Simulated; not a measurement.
# Cl8Ba4, r2SCAN: a self-consistent calculation at fixed positions

Program: an electronic-structure code (development build), plane waves with its own PAW datasets. The cell is a known structure type with other elements put in, at an estimated volume. It was generated, and needn't be a real material.

## Input

Lengths are in Å, energies in eV and positions fractional. Keys for the starting density, mixing and convergence are left out.

```yaml
crystal:
  lattice:
    - [7.936316, 0.0, 0.0]
    - [0.0, 4.752584, 0.0]
    - [0.0, 0.0, 9.51188]
  atoms:
    - { symbol: Cl, position: [0.0284, 0.25, 0.8401] }
    - { symbol: Cl, position: [0.4716, 0.75, 0.3401] }
    - { symbol: Cl, position: [0.5284, 0.25, 0.6599] }
    - { symbol: Cl, position: [0.9716, 0.75, 0.1599] }
    - { symbol: Ba, position: [0.2447, 0.25, 0.1149] }
    - { symbol: Ba, position: [0.2553, 0.75, 0.6149] }
    - { symbol: Ba, position: [0.7447, 0.25, 0.3851] }
    - { symbol: Ba, position: [0.7553, 0.75, 0.8851] }
    - { symbol: Cl, position: [0.1422, 0.25, 0.4272] }
    - { symbol: Cl, position: [0.3578, 0.75, 0.9272] }
    - { symbol: Cl, position: [0.6422, 0.25, 0.0728] }
    - { symbol: Cl, position: [0.8578, 0.75, 0.5728] }
kpoints:
  mp_grid: { grid: [3, 4, 2], shift: [0.0, 0.0, 0.5] }
magnetization:
  spin_polarized: false
scf:
  occupations: { method: fermi_dirac, width: 0.052 }
  lower_state_search: "off"
hamiltonian:
  pseudopotentials: { kind: paw }
  xc: r2scan
basis:
  ecutwfc: 500
```

## Result

- Free energy: -32561.3059 eV per cell, -2713.4422 eV per atom (its zero depends on the PAW datasets)
- Energy extrapolated to zero smearing: -32561.3059 eV per cell
- Valence electrons: 96
- k-points at the start of the run: 6
- Spin: not polarised

Electrons near each atom are the smooth valence density's integral over a sphere (radii in Å: Cl 1.28, Ba 1.40). The spheres may overlap, only waves up to 11 Å⁻¹ are summed, and the values aren't ionic charges.

| Atom | Electrons |
|---|---|
| Cl 1 | 6.23 |
| Cl 2 | 6.23 |
| Cl 3 | 6.23 |
| Cl 4 | 6.23 |
| Ba 5 | 7.31 |
| Ba 6 | 7.31 |
| Ba 7 | 7.31 |
| Ba 8 | 7.31 |
| Cl 9 | 6.28 |
| Cl 10 | 6.28 |
| Cl 11 | 6.28 |
| Cl 12 | 6.28 |

Long-wave Fourier components of the smooth valence density, as its integral over the cell times exp(-iG·r), in electrons:

| h k l | d, Å | Re | Im |
|---|---|---|---|
| 1 0 1 | 6.094 | -0.11 | 0.00 |
| 1 0 -1 | 6.094 | -0.11 | 0.00 |
| 0 0 2 | 4.756 | 7.25 | 0.00 |
| 0 1 1 | 4.251 | -6.25 | 0.00 |
| 0 1 -1 | 4.251 | 6.25 | 0.00 |
| 1 0 2 | 4.080 | -5.37 | 0.00 |
| 1 0 -2 | 4.080 | 5.37 | 0.00 |
| 2 0 0 | 3.968 | -6.35 | 0.00 |
| 1 1 1 | 3.748 | -3.19 | 0.00 |
| 1 1 -1 | 3.748 | -3.19 | 0.00 |
| 1 -1 1 | 3.748 | 3.19 | 0.00 |
| 1 -1 -1 | 3.748 | 3.19 | 0.00 |
| 2 0 1 | 3.662 | -3.39 | 0.00 |
| 2 0 -1 | 3.662 | 3.39 | 0.00 |

This state isn't known to be the ground state.
